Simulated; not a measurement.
# Bi2P2O16As2Sb2, r2SCAN: a self-consistent calculation at fixed positions

Program: an electronic-structure code (development build), plane waves with its own PAW datasets. The cell is a stack of two films. It was generated, and needn't be a real material.

## Input

Lengths are in Å, energies in eV and positions fractional. Keys for the starting density, mixing and convergence are left out.

```yaml
crystal:
  lattice:
    - [4.760721, 0.009257, -0.038766]
    - [-0.01364, -7.000669, -0.102745]
    - [-0.090448, 0.162695, 10.70064]
  atoms:
    - { symbol: Bi, position: [0.353884, 0.048799, 0.061176] }
    - { symbol: Bi, position: [0.943823, 0.539114, 0.373752] }
    - { symbol: P, position: [0.455231, 0.548854, 0.16448] }
    - { symbol: P, position: [0.835593, 0.047906, 0.274802] }
    - { symbol: O, position: [0.372805, 0.551298, 0.293185] }
    - { symbol: O, position: [0.934924, 0.049579, 0.139838] }
    - { symbol: O, position: [0.501236, 0.045469, 0.266232] }
    - { symbol: O, position: [0.791631, 0.554043, 0.176833] }
    - { symbol: O, position: [0.347328, 0.379285, 0.09219] }
    - { symbol: O, position: [0.943095, 0.87101, 0.342972] }
    - { symbol: O, position: [0.931553, 0.216301, 0.345952] }
    - { symbol: O, position: [0.34806, 0.721737, 0.094475] }
    - { symbol: As, position: [0.824958, 0.559524, 0.771535] }
    - { symbol: As, position: [0.399795, 0.064085, 0.668873] }
    - { symbol: Sb, position: [0.333317, 0.564936, 0.569121] }
    - { symbol: Sb, position: [0.869398, 0.063372, 0.878975] }
    - { symbol: O, position: [0.96661, 0.574845, 0.634187] }
    - { symbol: O, position: [0.262586, 0.068441, 0.809538] }
    - { symbol: O, position: [0.476206, 0.564201, 0.740525] }
    - { symbol: O, position: [0.747506, 0.060747, 0.704755] }
    - { symbol: O, position: [0.891251, 0.755534, 0.858847] }
    - { symbol: O, position: [0.325445, 0.249039, 0.586825] }
    - { symbol: O, position: [0.319862, 0.874078, 0.583073] }
    - { symbol: O, position: [0.900831, 0.381157, 0.851979] }
kpoints:
  mp_grid: { grid: [4, 3, 2], shift: [0.0, 0.5, 0.0] }
magnetization:
  spin_polarized: false
scf:
  occupations: { method: fermi_dirac }
  lower_state_search: "off"
hamiltonian:
  pseudopotentials: { kind: paw }
  xc: r2scan
basis:
  ecutwfc: 500
```

## Result

- Free energy: -58158.1115 eV per cell, -2423.2546 eV per atom (its zero depends on the PAW datasets)
- Energy extrapolated to zero smearing: -58158.1107 eV per cell
- Valence electrons: 196
- k-points at the start of the run: 14
- Spin: not polarised

Electrons near each atom are the smooth valence density's integral over a sphere (radii in Å: Bi 1.40, P 1.39, O 0.95, As 1.40, Sb 1.40). The spheres may overlap, only waves up to 11 Å⁻¹ are summed, and the values aren't ionic charges.

| Atom | Electrons |
|---|---|
| Bi 1 | 12.61 |
| Bi 2 | 12.65 |
| P 3 | 10.34 |
| P 4 | 9.98 |
| O 5 | 6.05 |
| O 6 | 5.96 |
| O 7 | 5.81 |
| O 8 | 5.82 |
| O 9 | 5.96 |
| O 10 | 5.89 |
| O 11 | 6.01 |
| O 12 | 5.90 |
| As 13 | 17.53 |
| As 14 | 17.35 |
| Sb 15 | 13.48 |
| Sb 16 | 13.25 |
| O 17 | 6.01 |
| O 18 | 5.93 |
| O 19 | 5.89 |
| O 20 | 5.89 |
| O 21 | 5.84 |
| O 22 | 5.87 |
| O 23 | 5.87 |
| O 24 | 5.92 |

Long-wave Fourier components of the smooth valence density, as its integral over the cell times exp(-iG·r), in electrons:

| h k l | d, Å | Re | Im |
|---|---|---|---|
| 0 0 1 | 10.696 | -2.06 | 17.6 |
| 0 1 0 | 6.998 | 0.02 | 0.21 |
| 0 1 -1 | 5.938 | 19.0 | -11.1 |
| 0 1 1 | 5.777 | 22.2 | -3.53 |
| 0 0 2 | 5.348 | -33.3 | -12.9 |
| 1 0 0 | 4.760 | 4.32 | -5.17 |
| 1 0 -1 | 4.376 | 6.12 | 13.9 |
| 1 0 1 | 4.322 | -1.91 | 9.21 |
| 0 1 -2 | 4.312 | 2.52 | 2.20 |
| 0 1 2 | 4.189 | 3.84 | -3.36 |
| 1 -1 0 | 3.944 | -6.24 | -10.7 |
| 1 1 0 | 3.928 | -11.7 | -3.99 |
| 1 1 -1 | 3.724 | -0.36 | 3.99 |
| 1 -1 1 | 3.704 | 26.2 | -4.81 |

This state isn't known to be the ground state.
